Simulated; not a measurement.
# Li2Tb2S4, PBE: a self-consistent calculation at fixed positions

Program: an electronic-structure code (development build), plane waves with its own PAW datasets. The cell is a known structure type with other elements put in, at an estimated volume. It was generated, and needn't be a real material.

## Input

Lengths are in Å, energies in eV and positions fractional. Keys for the starting density, mixing and convergence are left out.

```yaml
crystal:
  lattice:
    - [0.0, 6.70539577, 0.0]
    - [-3.87136462, 4.47026082, 6.39086747]
    - [0.0, 4.47026082, 6.39086747]
  atoms:
    - { symbol: Li, position: [0.0, 0.0, 0.0] }
    - { symbol: Li, position: [0.5, 0.5, 0.5] }
    - { symbol: Tb, position: [0.0, 0.0, 0.5] }
    - { symbol: Tb, position: [0.5, 0.5, 0.0] }
    - { symbol: S, position: [0.01336, 0.5, 0.22996] }
    - { symbol: S, position: [0.51336, 0.0, 0.72996] }
    - { symbol: S, position: [0.48664, 0.0, 0.27004] }
    - { symbol: S, position: [0.98664, 0.5, 0.77004] }
kpoints:
  mp_grid: { grid: [4, 5, 5], shift: [0.0, 0.0, 0.0] }
magnetization:
  spin_polarized: true
scf:
  occupations: { method: fermi_dirac }
hamiltonian:
  pseudopotentials: { kind: paw }
  xc: pbe
basis:
  ecutwfc: 420
```

## Result

- Free energy: -23919.5278 eV per cell, -2989.9410 eV per atom (its zero depends on the PAW datasets)
- Energy extrapolated to zero smearing: -23919.4217 eV per cell
- Valence electrons: 68
- k-points at the start of the run: 51 (the crystal's symmetry wasn't imposed)
- Spin: collinear
- Total spin moment of the cell: about 0.0 μB

Electrons near each atom are the smooth valence density's integral over a sphere (radii in Å: Li 1.40, Tb 1.40, S 1.32). The spheres may overlap, only waves up to 11 Å⁻¹ are summed, and the values aren't ionic charges. The spin moments are the program's own, from other spheres that don't overlap.

| Atom | Electrons | Spin moment, μB |
|---|---|---|
| Li 1 | 2.42 | 0.00 |
| Li 2 | 2.42 | 0.00 |
| Tb 3 | 16.85 | -5.84 |
| Tb 4 | 16.85 | 5.84 |
| S 5 | 5.44 | -0.01 |
| S 6 | 5.44 | 0.01 |
| S 7 | 5.44 | 0.01 |
| S 8 | 5.44 | -0.01 |

Long-wave Fourier components of the smooth valence density, as its integral over the cell times exp(-iG·r), in electrons:

| h k l | d, Å | Re | Im |
|---|---|---|---|
| 0 1 1 | 6.391 | -30.6 | 0.00 |
| 1 0 1 | 3.303 | -20.3 | 0.00 |
| 1 2 1 | 3.303 | -20.3 | 0.00 |
| 2 1 1 | 3.303 | -20.3 | 0.00 |
| 0 2 2 | 3.195 | 16.4 | 0.00 |
| 1 1 0 | 3.165 | 16.0 | 0.00 |
| 1 -1 0 | 3.165 | 16.0 | 0.00 |
| 2 2 2 | 3.165 | 16.0 | 0.00 |
| 1 1 2 | 2.747 | 33.9 | 0.00 |
| 1 3 2 | 2.747 | 33.9 | 0.00 |
| 2 0 0 | 2.747 | 33.9 | 0.00 |
| 1 0 -1 | 2.524 | -14.9 | 0.00 |
| 1 -2 -1 | 2.524 | -14.9 | 0.00 |
| 2 3 3 | 2.524 | -14.9 | 0.00 |

This state isn't known to be the ground state. An open f shell has many self-consistent states, and a run often ends in a higher one.
